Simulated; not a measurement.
# Si4Co4Ca2, r2SCAN0: a self-consistent calculation at fixed positions

Program: an electronic-structure code (development build), plane waves with its own PAW datasets. The cell is a known structure type with other elements put in, then strained and with its atoms displaced. It was generated, and needn't be a real material.

## Input

Lengths are in Å, energies in eV and positions fractional. Keys for the starting density, mixing and convergence are left out.

```yaml
crystal:
  lattice:
    - [0.02832, 4.913376, 3.017431]
    - [0.057366, -4.901589, 2.998864]
    - [5.48327, -0.022723, -2.929949]
  atoms:
    - { symbol: Si, position: [0.310492, 0.679268, 0.002851] }
    - { symbol: Si, position: [0.666166, 0.329524, 0.002336] }
    - { symbol: Si, position: [0.441134, 0.581532, 0.501006] }
    - { symbol: Si, position: [0.067567, 0.915103, 0.497502] }
    - { symbol: Co, position: [0.356788, 0.365312, 0.732272] }
    - { symbol: Co, position: [0.614192, 0.630319, 0.252004] }
    - { symbol: Co, position: [0.376074, 0.873597, 0.746769] }
    - { symbol: Co, position: [0.122565, 0.601771, 0.230297] }
    - { symbol: Ca, position: [0.002032, 0.008043, 0.009923] }
    - { symbol: Ca, position: [0.752019, 0.253179, 0.499567] }
kpoints:
  mp_grid: { grid: [2, 2, 2], shift: [0, 0, 0] }
magnetization:
  spin_polarized: false
scf:
  occupations: { method: gaussian, width: 0.025 }
hamiltonian:
  pseudopotentials: { kind: paw }
  xc: r2scan0
basis:
  ecutwfc: 500
```

## Result

The hybrid ran on the mesh above. Its free energy and density were then corrected to a 4×4×3 mesh, by adding the change that an r2SCAN run showed between the two meshes.

- Free energy: -26714.2971 eV per cell, -2671.4297 eV per atom (its zero depends on the PAW datasets)
- Valence electrons: 104
- k-points at the start of the run: 8
- Spin: not polarised

Electrons near each atom are the smooth valence density's integral over a sphere (radii in Å: Si 1.40, Co 1.39, Ca 1.40). The spheres may overlap, only waves up to 11 Å⁻¹ are summed, and the values aren't ionic charges.

| Atom | Electrons |
|---|---|
| Si 1 | 4.11 |
| Si 2 | 3.76 |
| Si 3 | 4.11 |
| Si 4 | 3.77 |
| Co 5 | 17.26 |
| Co 6 | 17.45 |
| Co 7 | 17.29 |
| Co 8 | 17.41 |
| Ca 9 | 8.36 |
| Ca 10 | 8.37 |

Long-wave Fourier components of the smooth valence density, as its integral over the cell times exp(-iG·r), in electrons:

| h k l | d, Å | Re | Im |
|---|---|---|---|
| 0 0 1 | 5.524 | -0.34 | -0.64 |
| 1 -1 0 | 4.907 | 0.06 | 4.37 |
| 1 0 0 | 4.696 | -15.1 | -17.5 |
| 0 1 0 | 4.694 | -16.6 | 14.0 |
| 1 0 -1 | 4.621 | -13.6 | 14.0 |
| 0 1 -1 | 4.597 | -15.2 | -15.5 |
| 1 -1 -1 | 3.680 | 3.32 | 0.92 |
| 1 -1 1 | 3.658 | 7.84 | -0.35 |
| 0 1 1 | 3.029 | 21.7 | 25.2 |
| 1 0 1 | 3.023 | 25.5 | -21.7 |
| 1 1 -1 | 3.007 | -0.03 | 1.57 |
| 1 0 -2 | 2.964 | 27.1 | 24.4 |
| 0 1 -2 | 2.952 | 22.3 | -24.3 |
| 2 -1 0 | 2.791 | -9.18 | 8.76 |

This state isn't known to be the ground state.
